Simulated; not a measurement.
# CH4, PBE: a self-consistent calculation at fixed positions

Program: an electronic-structure code (development build), plane waves with its own PAW datasets. The system is an isolated atom, molecule or cluster in a periodic box.

## Input

Lengths are in Å, energies in eV and positions fractional. Keys for the starting density, mixing and convergence are left out.

```yaml
crystal:
  lattice:
    - [10.549612, 0.0, 0.0]
    - [0.0, 10.437814, 0.0]
    - [0.0, 0.0, 10.347685]
  atoms:
    - { symbol: C, position: [0.471117058, 0.478004104, 0.493450377] }
    - { symbol: H, position: [0.415316021, 0.448741037, 0.423420616] }
    - { symbol: H, position: [0.584683979, 0.446613119, 0.455736815] }
    - { symbol: H, position: [0.464880318, 0.419764441, 0.576579384] }
    - { symbol: H, position: [0.485992278, 0.580235559, 0.512920299] }
kpoints:
  mp_grid: { grid: [1, 1, 1], shift: [0.0, 0.0, 0.0] }
magnetization:
  spin_polarized: false
scf:
  occupations: { method: fermi_dirac, width: 0.0111 }
  lower_state_search: "off"
hamiltonian:
  pseudopotentials: { kind: paw }
  xc: pbe
basis:
  ecutwfc: 420
```

## Result

- Free energy: -314.8582 eV per cell, -62.9716 eV per atom (its zero depends on the PAW datasets)
- Energy extrapolated to zero smearing: -314.8582 eV per cell
- Valence electrons: 8
- k-points at the start of the run: 1
- Spin: not polarised

Electrons near each atom are the smooth valence density's integral over a sphere (radii in Å: C 1.06, H 0.66). The spheres may overlap, only waves up to 11 Å⁻¹ are summed, and the values aren't ionic charges.

| Atom | Electrons |
|---|---|
| C 1 | 4.55 |
| H 2 | 1.02 |
| H 3 | 0.68 |
| H 4 | 0.91 |
| H 5 | 0.86 |

Long-wave Fourier components of the smooth valence density, as its integral over the cell times exp(-iG·r), in electrons:

| h k l | d, Å | Re | Im |
|---|---|---|---|
| 1 0 0 | 10.550 | -7.33 | -0.98 |
| 0 1 0 | 10.438 | -7.32 | -1.14 |
| 0 0 1 | 10.348 | -7.42 | -0.35 |
| 1 1 0 | 7.420 | 6.58 | 1.92 |
| 1 -1 0 | 7.420 | 6.84 | -0.10 |
| 1 0 1 | 7.387 | 6.81 | 1.15 |
| 1 0 -1 | 7.387 | 6.81 | 0.63 |
| 0 1 1 | 7.349 | 6.73 | 1.37 |
| 0 1 -1 | 7.349 | 6.86 | 0.66 |
| 1 1 1 | 6.030 | -6.08 | -2.00 |
| 1 1 -1 | 6.030 | -6.19 | -1.44 |
| 1 -1 1 | 6.030 | -6.38 | -0.19 |
| 1 -1 -1 | 6.030 | -6.31 | 0.33 |
| 2 0 0 | 5.275 | 5.64 | 1.71 |

This state isn't known to be the ground state.
